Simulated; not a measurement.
# Se2CrCu, PBE +U: a self-consistent calculation at fixed positions

Program: an electronic-structure code (development build), plane waves with its own PAW datasets. The cell is strained, with displaced atoms. It was generated, and needn't be a real material.

## Input

Lengths are in Å, energies in eV and positions fractional. Keys for the starting density, mixing and convergence are left out.

```yaml
crystal:
  lattice:
    - [3.644628, 0.002586, 0.00177]
    - [-1.820075, 3.155116, -0.012695]
    - [-1.818459, 1.026891, 6.425988]
  atoms:
    - { symbol: Se, position: [0.222253, 0.661185, 0.780348] }
    - { symbol: Cr, position: [0.019981, 0.976203, 0.984384], spin: 3, spin_axis: [-0.26913, 0.15198, 0.95104] }
    - { symbol: Cu, position: [0.279247, 0.911297, 0.468822], spin: -1, spin_axis: [-0.26913, 0.15198, 0.95104] }
    - { symbol: Se, position: [0.724353, 0.271456, 0.207059] }
kpoints:
  mp_grid: { grid: [6, 6, 3], shift: [0.5, 0.5, 0.5] }
magnetization:
  noncollinear: true
  spin_orbit: false
scf:
  occupations: { method: fermi_dirac }
hamiltonian:
  pseudopotentials: { kind: paw }
  xc: pbe
  hubbard:
    projectors: all-electron-ortho-atomic
    sites:
      - { species: Cr, l: d, u_eff: 5.17 }
      - { species: Cu, l: d, u_eff: 4.49 }
basis:
  ecutwfc: 420
```

## Result

- Free energy: -20938.5289 eV per cell, -5234.6322 eV per atom (its zero depends on the PAW datasets)
- Energy extrapolated to zero smearing: -20938.5183 eV per cell
- Valence electrons: 65
- k-points at the start of the run: 108
- Spin: spinor wavefunctions
- Total spin moment of the cell: about (-0.8, 0.5, 2.9) μB

Electrons near each atom are the smooth valence density's integral over a sphere (radii in Å: Se 1.40, Cr 1.40, Cu 1.40). The spheres may overlap, only waves up to 11 Å⁻¹ are summed, and the values aren't ionic charges. The spin moments are the program's own, under a smooth weight round each atom that overlaps its neighbours', so an atom can show some of a neighbour's spin and they needn't add up to the total.

| Atom | Electrons | Spin moment (x, y, z), μB |
|---|---|---|
| Se 1 | 15.47 | 0.04, -0.02, -0.15 |
| Cr 2 | 13.40 | -0.85, 0.48, 3.00 |
| Cu 3 | 18.72 | 0.02, -0.01, -0.07 |
| Se 4 | 15.22 | 0.04, -0.02, -0.14 |

Eigenvalues of the Hubbard occupation matrices (spin and orbital together):

- Cr 2 3d: 0.04 0.05 0.05 0.18 0.23 0.59 0.69 0.98 0.99 0.99
- Cu 3 3d: 0.96 0.97 0.98 0.98 0.99 0.99 0.99 1.00 1.00 1.00

Long-wave Fourier components of the smooth valence density, as its integral over the cell times exp(-iG·r), in electrons:

| h k l | d, Å | Re | Im |
|---|---|---|---|
| 0 0 1 | 6.431 | 1.71 | -1.94 |
| 0 0 2 | 3.215 | 3.16 | 6.00 |
| 0 1 0 | 3.119 | 14.7 | 7.70 |
| 1 0 0 | 3.115 | 6.92 | -15.7 |
| 1 -1 -1 | 3.111 | 23.3 | 5.07 |
| 1 0 -1 | 3.004 | -6.52 | 8.74 |
| 1 -1 0 | 3.002 | -21.4 | -12.4 |
| 0 1 1 | 2.993 | -22.5 | -13.1 |
| 0 1 -1 | 2.650 | 12.2 | -1.59 |
| 1 0 1 | 2.639 | 27.4 | 17.5 |
| 1 -1 -2 | 2.634 | 14.8 | -12.1 |
| 1 -1 1 | 2.448 | 4.64 | 9.81 |
| 1 0 -2 | 2.447 | -7.92 | -14.3 |
| 0 1 2 | 2.434 | 13.2 | 12.7 |

This state isn't known to be the ground state.
